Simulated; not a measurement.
# La2Ti2O6, PBE: a self-consistent calculation at fixed positions

Program: an electronic-structure code (development build), plane waves with its own PAW datasets. The cell is a known structure type with other elements put in, then strained and with its atoms displaced. It was generated, and needn't be a real material.

## Input

Lengths are in Å, energies in eV and positions fractional. Keys for the starting density, mixing and convergence are left out.

```yaml
crystal:
  lattice:
    - [5.956973, 0.01594, -0.134237]
    - [-2.964682, 4.799656, 0.148081]
    - [-3.096923, 1.68026, 5.223626]
  atoms:
    - { symbol: La, position: [0.356954, 0.646276, 0.06979] }
    - { symbol: La, position: [0.654571, 0.342761, 0.959716] }
    - { symbol: Ti, position: [0.122928, 0.857704, 0.41675] }
    - { symbol: Ti, position: [0.852669, 0.129486, 0.568717] }
    - { symbol: O, position: [0.559896, 0.776827, 0.737312] }
    - { symbol: O, position: [0.236783, 0.050613, 0.729763] }
    - { symbol: O, position: [0.952285, 0.450299, 0.716172] }
    - { symbol: O, position: [0.42251, 0.200804, 0.26828] }
    - { symbol: O, position: [0.777216, 0.964988, 0.247677] }
    - { symbol: O, position: [0.050321, 0.563623, 0.261188] }
kpoints:
  mp_grid: { grid: [4, 4, 4], shift: [0.5, 0.0, 0.5] }
magnetization:
  spin_polarized: false
scf:
  occupations: { method: fermi_dirac }
  lower_state_search: "off"
hamiltonian:
  pseudopotentials: { kind: paw }
  xc: pbe
basis:
  ecutwfc: 420
```

## Result

- Free energy: -20917.2060 eV per cell, -2091.7206 eV per atom (its zero depends on the PAW datasets)
- Energy extrapolated to zero smearing: -20917.0719 eV per cell
- Valence electrons: 82
- k-points at the start of the run: 32
- Spin: not polarised

Electrons near each atom are the smooth valence density's integral over a sphere (radii in Å: La 1.40, Ti 1.40, O 0.95). The spheres may overlap, only waves up to 11 Å⁻¹ are summed, and the values aren't ionic charges.

| Atom | Electrons |
|---|---|
| La 1 | 8.40 |
| La 2 | 8.50 |
| Ti 3 | 10.96 |
| Ti 4 | 10.79 |
| O 5 | 5.65 |
| O 6 | 5.67 |
| O 7 | 5.63 |
| O 8 | 5.68 |
| O 9 | 5.76 |
| O 10 | 5.67 |

Long-wave Fourier components of the smooth valence density, as its integral over the cell times exp(-iG·r), in electrons:

| h k l | d, Å | Re | Im |
|---|---|---|---|
| 0 0 1 | 5.123 | -6.47 | -2.14 |
| 1 -1 -1 | 4.877 | 4.35 | 0.29 |
| 1 0 0 | 4.788 | 5.92 | 0.56 |
| 0 1 0 | 4.543 | 7.09 | 0.28 |
| 1 0 -1 | 4.279 | -11.4 | 1.16 |
| 0 1 1 | 4.138 | -10.6 | -0.50 |
| 1 -1 0 | 4.111 | -10.6 | -0.23 |
| 1 -1 -2 | 3.145 | -17.9 | -0.82 |
| 1 0 1 | 3.032 | -18.2 | -0.87 |
| 2 -1 -1 | 2.976 | 10.4 | 0.94 |
| 0 1 -1 | 2.953 | -16.0 | 0.55 |
| 1 1 0 | 2.829 | 7.63 | 1.43 |
| 1 -2 -1 | 2.813 | 8.86 | -0.64 |
| 1 0 -2 | 2.655 | -4.26 | 1.95 |

This state isn't known to be the ground state.
